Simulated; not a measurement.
# Sr2F2Bi2S3Se, PBE: a self-consistent calculation at fixed positions

Program: an electronic-structure code (development build), plane waves with its own PAW datasets. The cell is a crystal's, with a point defect. It was generated, and needn't be a real material.

## Input

Lengths are in Å, energies in eV and positions fractional. Keys for the starting density, mixing and convergence are left out.

```yaml
crystal:
  lattice:
    - [4.088823, 0.003066, -0.009183]
    - [0.003066, 4.078206, -0.003402]
    - [-0.031099, -0.011522, 13.822144]
  atoms:
    - { symbol: Sr, position: [0.252137, 0.276881, 0.105961] }
    - { symbol: Sr, position: [0.727196, 0.74913, 0.891749] }
    - { symbol: F, position: [0.722516, 0.244659, 0.00497] }
    - { symbol: F, position: [0.282125, 0.761882, 0.001254] }
    - { symbol: Bi, position: [0.210769, 0.247306, 0.635123] }
    - { symbol: Bi, position: [0.782916, 0.719475, 0.379666] }
    - { symbol: S, position: [0.273546, 0.231858, 0.384817] }
    - { symbol: S, position: [0.738612, 0.725596, 0.623857] }
    - { symbol: S, position: [0.259131, 0.239942, 0.813322] }
    - { symbol: Se, position: [0.750681, 0.747902, 0.183436] }
kpoints:
  mp_grid: { grid: [5, 5, 2], shift: [0.0, 0.0, 0.5] }
magnetization:
  spin_polarized: false
scf:
  occupations: { method: gaussian, width: 0.1574 }
  lower_state_search: "off"
hamiltonian:
  pseudopotentials: { kind: paw }
  xc: pbe
basis:
  ecutwfc: 420
```

## Result

- Free energy: -41685.2350 eV per cell, -4168.5235 eV per atom (its zero depends on the PAW datasets)
- Energy extrapolated to zero smearing: -41685.2349 eV per cell
- Valence electrons: 98
- k-points at the start of the run: 25
- Spin: not polarised

Electrons near each atom are the smooth valence density's integral over a sphere (radii in Å: Sr 1.40, F 0.96, Bi 1.40, S 1.32, Se 1.40). The spheres may overlap, only waves up to 11 Å⁻¹ are summed, and the values aren't ionic charges.

| Atom | Electrons |
|---|---|
| Sr 1 | 8.10 |
| Sr 2 | 8.03 |
| F 3 | 6.72 |
| F 4 | 6.72 |
| Bi 5 | 12.68 |
| Bi 6 | 12.62 |
| S 7 | 5.22 |
| S 8 | 5.24 |
| S 9 | 5.38 |
| Se 10 | 15.07 |

Long-wave Fourier components of the smooth valence density, as its integral over the cell times exp(-iG·r), in electrons:

| h k l | d, Å | Re | Im |
|---|---|---|---|
| 0 0 1 | 13.822 | 8.95 | -8.03 |
| 0 0 2 | 6.911 | 3.41 | -7.72 |
| 0 0 3 | 4.607 | 11.3 | -0.98 |
| 1 0 0 | 4.089 | 0.22 | 9.00 |
| 0 1 0 | 4.078 | -2.25 | 8.77 |
| 1 0 -1 | 3.926 | -22.0 | 3.11 |
| 1 0 1 | 3.916 | 10.9 | 2.88 |
| 0 1 -1 | 3.913 | -15.2 | 1.58 |
| 0 1 1 | 3.910 | 17.6 | 4.98 |
| 1 0 -2 | 3.526 | 7.58 | -3.19 |
| 0 1 -2 | 3.515 | 11.2 | -4.68 |
| 1 0 2 | 3.512 | -12.6 | -5.96 |
| 0 1 2 | 3.510 | -10.6 | -4.40 |
| 0 0 4 | 3.455 | -22.9 | 11.3 |

This state isn't known to be the ground state.
